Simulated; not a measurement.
# Fe, HSE06: a self-consistent calculation at fixed positions

Program: an electronic-structure code (development build), plane waves with its own PAW datasets. The system is an isolated atom, molecule or cluster in a periodic box.

## Input

Lengths are in Å, energies in eV and positions fractional. Keys for the starting density, mixing and convergence are left out.

```yaml
crystal:
  lattice:
    - [10.531447, 0.0, 0.0]
    - [0.0, 10.354091, 0.0]
    - [0.0, 0.0, 10.807935]
  atoms:
    - { symbol: Fe, position: [0.5, 0.5, 0.5], spin: 4.0 }
kpoints:
  mp_grid: { grid: [1, 1, 1], shift: [0, 0, 0] }
magnetization:
  spin_polarized: true
scf:
  occupations: { method: fermi_dirac }
hamiltonian:
  pseudopotentials: { kind: paw }
  xc: hse06
basis:
  ecutwfc: 420
```

## Result

- Free energy: -4475.6485 eV per cell, -4475.6485 eV per atom (its zero depends on the PAW datasets)
- Energy extrapolated to zero smearing: -4475.6484 eV per cell
- Valence electrons: 16
- k-points at the start of the run: 1
- Spin: collinear
- Total spin moment of the cell: about 4.0 μB

Electrons near each atom are the smooth valence density's integral over a sphere (radii in Å: Fe 1.40). The spheres may overlap, only waves up to 11 Å⁻¹ are summed, and the values aren't ionic charges. The spin moments are the program's own, from other spheres that don't overlap.

| Atom | Electrons | Spin moment, μB |
|---|---|---|
| Fe 1 | 14.60 | 4.00 |

Long-wave Fourier components of the smooth valence density, as its integral over the cell times exp(-iG·r), in electrons:

| h k l | d, Å | Re | Im |
|---|---|---|---|
| 0 0 1 | 10.808 | -15.4 | 0.00 |
| 1 0 0 | 10.531 | -15.4 | 0.00 |
| 0 1 0 | 10.354 | -15.4 | 0.00 |
| 1 0 1 | 7.543 | 14.9 | 0.00 |
| 1 0 -1 | 7.543 | 14.9 | 0.00 |
| 0 1 1 | 7.477 | 14.9 | 0.00 |
| 0 1 -1 | 7.477 | 14.9 | 0.00 |
| 1 1 0 | 7.383 | 14.8 | 0.00 |
| 1 -1 0 | 7.383 | 14.8 | 0.00 |
| 1 1 1 | 6.097 | -14.4 | 0.00 |
| 1 1 -1 | 6.097 | -14.4 | 0.00 |
| 1 -1 1 | 6.097 | -14.4 | 0.00 |
| 1 -1 -1 | 6.097 | -14.4 | 0.00 |
| 0 0 2 | 5.404 | 14.0 | 0.00 |

This state isn't known to be the ground state.
